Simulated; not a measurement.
# Tl6Pr2, r2SCAN: a self-consistent calculation at fixed positions

Program: an electronic-structure code (development build), plane waves with its own PAW datasets. The cell is a crystal's, with a point defect. It was generated, and needn't be a real material.

## Input

Lengths are in Å, energies in eV and positions fractional. Keys for the starting density, mixing and convergence are left out.

```yaml
crystal:
  lattice:
    - [9.806279, 0.038311, -0.00021]
    - [0.019155, 4.813611, -0.041796]
    - [-0.000105, -0.041796, 4.82153]
  atoms:
    - { symbol: Tl, position: [0.002141, 0.513235, 0.49576] }
    - { symbol: Tl, position: [0.497785, 0.493322, 0.511687] }
    - { symbol: Tl, position: [0.248543, 0.995523, 0.488994] }
    - { symbol: Tl, position: [0.756527, 0.003532, 0.497116] }
    - { symbol: Tl, position: [0.248083, 0.490101, 0.99911] }
    - { symbol: Pr, position: [0.747144, 0.488783, 0.005484] }
    - { symbol: Pr, position: [0.0047, 0.001811, 0.018033] }
    - { symbol: Tl, position: [0.494568, 0.004463, 0.005568] }
kpoints:
  mp_grid: { grid: [2, 4, 4], shift: [0.5, 0.0, 0.0] }
magnetization:
  spin_polarized: false
scf:
  occupations: { method: fermi_dirac }
  lower_state_search: standard
hamiltonian:
  pseudopotentials: { kind: paw }
  xc: r2scan
basis:
  ecutwfc: 500
```

## Result

- Free energy: -82647.8832 eV per cell, -10330.9854 eV per atom (its zero depends on the PAW datasets)
- Energy extrapolated to zero smearing: -82647.5030 eV per cell
- Valence electrons: 104
- k-points at the start of the run: 16
- Spin: not polarised

Electrons near each atom are the smooth valence density's integral over a sphere (radii in Å: Tl 1.40, Pr 1.40). The spheres may overlap, only waves up to 11 Å⁻¹ are summed, and the values aren't ionic charges.

| Atom | Electrons |
|---|---|
| Tl 1 | 11.37 |
| Tl 2 | 11.28 |
| Tl 3 | 11.30 |
| Tl 4 | 11.37 |
| Tl 5 | 11.29 |
| Pr 6 | 10.40 |
| Pr 7 | 10.41 |
| Tl 8 | 11.28 |

Long-wave Fourier components of the smooth valence density, as its integral over the cell times exp(-iG·r), in electrons:

| h k l | d, Å | Re | Im |
|---|---|---|---|
| 1 0 0 | 9.806 | 0.26 | -1.40 |
| 2 0 0 | 4.903 | 0.00 | 0.28 |
| 0 0 1 | 4.821 | -2.02 | -2.05 |
| 0 1 0 | 4.813 | 0.09 | -1.16 |
| 1 1 0 | 4.334 | -0.15 | 2.21 |
| 1 0 1 | 4.327 | -1.85 | -3.04 |
| 1 0 -1 | 4.326 | -1.53 | 0.13 |
| 1 -1 0 | 4.307 | -1.12 | -0.46 |
| 2 1 0 | 3.448 | -2.76 | 2.03 |
| 2 0 1 | 3.438 | -0.12 | -0.54 |
| 2 0 -1 | 3.438 | -0.05 | -0.96 |
| 0 1 -1 | 3.436 | -0.07 | 0.28 |
| 2 -1 0 | 3.421 | -2.82 | 0.11 |
| 0 1 1 | 3.377 | -0.02 | -3.48 |

This state isn't known to be the ground state.
